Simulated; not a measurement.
# GeRbI3, a composed functional: a self-consistent calculation at fixed positions

Program: an electronic-structure code (development build), plane waves with its own PAW datasets. The cell is strained, with displaced atoms. It was generated, and needn't be a real material.

## Input

Lengths are in Å, energies in eV and positions fractional. Keys for the starting density, mixing and convergence are left out.

```yaml
crystal:
  lattice:
    - [5.996452, 0.027064, -0.028747]
    - [0.027064, 5.900574, -0.088706]
    - [-0.028747, -0.088706, 6.057453]
  atoms:
    - { symbol: Ge, position: [0.042948, 0.001102, 0.045623] }
    - { symbol: Rb, position: [0.506187, 0.53469, 0.521892] }
    - { symbol: I, position: [0.525146, 0.996917, 0.00622] }
    - { symbol: I, position: [0.041855, 0.495797, 0.00778] }
    - { symbol: I, position: [0.006698, 0.95169, 0.434103] }
kpoints:
  mp_grid: { grid: [2, 2, 2], shift: [0, 0, 0] }
magnetization:
  spin_polarized: false
scf:
  occupations: { method: cold, width: 0.0119 }
hamiltonian:
  pseudopotentials: { kind: paw }
  xc:
    exchange: pbe
    correlation: pbe
    exx: { coeff: 0.189, omega: 0.2 }
basis:
  ecutwfc: 420
```

## Result

The hybrid ran on the mesh above. Its free energy and density were then corrected to a 3×3×3 mesh, by adding the change that a PBE run showed between the two meshes.

- Free energy: -30117.5979 eV per cell, -6023.5196 eV per atom (its zero depends on the PAW datasets)
- Valence electrons: 74
- k-points at the start of the run: 8
- Spin: not polarised

Electrons near each atom are the smooth valence density's integral over a sphere (radii in Å: Ge 1.40, Rb 1.40, I 1.40). The spheres may overlap, only waves up to 11 Å⁻¹ are summed, and the values aren't ionic charges.

| Atom | Electrons |
|---|---|
| Ge 1 | 12.71 |
| Rb 2 | 7.43 |
| I 3 | 15.10 |
| I 4 | 15.12 |
| I 5 | 15.22 |

Long-wave Fourier components of the smooth valence density, as the integral over the cell of the density times exp(-iG·r), in electrons:

| h k l | d, Å | Re | Im |
|---|---|---|---|
| 0 0 1 | 6.055 | 21.0 | -9.73 |
| 1 0 0 | 5.996 | 19.3 | -5.16 |
| 0 1 0 | 5.899 | 19.4 | 5.69 |
| 0 1 -1 | 4.289 | 3.69 | 3.80 |
| 1 0 -1 | 4.281 | 5.17 | 5.23 |
| 1 0 1 | 4.241 | 2.85 | -13.0 |
| 1 1 0 | 4.224 | 3.46 | 3.55 |
| 1 -1 0 | 4.186 | 3.52 | -0.25 |
| 0 1 1 | 4.164 | 6.38 | -13.5 |
| 1 1 -1 | 3.510 | -28.5 | 5.72 |
| 1 -1 1 | 3.467 | -29.2 | -0.15 |
| 1 -1 -1 | 3.420 | -24.5 | 10.7 |
| 1 1 1 | 3.420 | -26.3 | -5.45 |
| 0 0 2 | 3.028 | 39.3 | -0.47 |

This state isn't known to be the ground state.
